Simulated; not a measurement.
# Y2Ge4Rh4, LDA: a self-consistent calculation at fixed positions

Program: an electronic-structure code (development build), plane waves with its own PAW datasets. The cell is strained, with displaced atoms. It was generated, and needn't be a real material.

## Input

Lengths are in Å, energies in eV and positions fractional. Keys for the starting density, mixing and convergence are left out.

```yaml
crystal:
  lattice:
    - [-2.032267, 2.031483, 5.055202]
    - [4.063635, 4.6e-05, -0.00038]
    - [9.2e-05, 8.127989, -0.00079]
  atoms:
    - { symbol: "Y", position: [0.99639, 0.00147, 0.999417] }
    - { symbol: "Y", position: [0.003274, 0.012059, 0.502859] }
    - { symbol: Ge, position: [0.754994, 0.371212, 0.31906] }
    - { symbol: Ge, position: [0.764874, 0.393516, 0.798715] }
    - { symbol: Ge, position: [0.241958, 0.604991, 0.193342] }
    - { symbol: Ge, position: [0.242651, 0.618138, 0.685512] }
    - { symbol: Rh, position: [0.514362, 0.263105, 0.612416] }
    - { symbol: Rh, position: [0.502413, 0.256559, 0.128695] }
    - { symbol: Rh, position: [0.497096, 0.723516, 0.876129] }
    - { symbol: Rh, position: [0.516955, 0.750692, 0.35752] }
kpoints:
  mp_grid: { grid: [4, 5, 3], shift: [0.5, 0.5, 0.0] }
magnetization:
  spin_polarized: false
scf:
  occupations: { method: fermi_dirac }
  lower_state_search: "off"
hamiltonian:
  pseudopotentials: { kind: paw }
  xc: lda
basis:
  ecutwfc: 420
```

## Result

- Free energy: -49477.6414 eV per cell, -4947.7641 eV per atom (its zero depends on the PAW datasets)
- Energy extrapolated to zero smearing: -49477.5646 eV per cell
- Valence electrons: 146
- k-points at the start of the run: 30
- Spin: not polarised

Electrons near each atom are the smooth valence density's integral over a sphere (radii in Å: Y 1.40, Ge 1.40, Rh 1.40). The spheres may overlap, only waves up to 11 Å⁻¹ are summed, and the values aren't ionic charges.

| Atom | Electrons |
|---|---|
| Y 1 | 8.90 |
| Y 2 | 8.93 |
| Ge 3 | 13.77 |
| Ge 4 | 13.54 |
| Ge 5 | 13.60 |
| Ge 6 | 13.47 |
| Rh 7 | 16.63 |
| Rh 8 | 16.57 |
| Rh 9 | 16.55 |
| Rh 10 | 16.64 |

Long-wave Fourier components of the smooth valence density, as its integral over the cell times exp(-iG·r), in electrons:

| h k l | d, Å | Re | Im |
|---|---|---|---|
| 0 0 1 | 7.542 | -1.89 | -1.83 |
| 1 0 1 | 5.188 | -0.21 | 0.50 |
| 1 0 0 | 5.055 | -38.3 | 2.77 |
| 0 0 2 | 3.771 | -19.6 | -0.77 |
| 1 -1 0 | 3.771 | -13.8 | 1.19 |
| 1 0 2 | 3.771 | -16.7 | -0.21 |
| 0 1 0 | 3.770 | -23.0 | -1.29 |
| 1 0 -1 | 3.621 | -0.09 | -4.83 |
| 1 -1 1 | 3.577 | 4.13 | 2.13 |
| 0 1 1 | 3.577 | -1.36 | 0.64 |
| 1 -1 -1 | 3.200 | 0.77 | 2.22 |
| 0 1 -1 | 3.199 | 0.70 | 4.77 |
| 0 1 2 | 2.874 | 6.66 | -3.12 |
| 1 -1 2 | 2.873 | 6.27 | -1.19 |

This state isn't known to be the ground state.
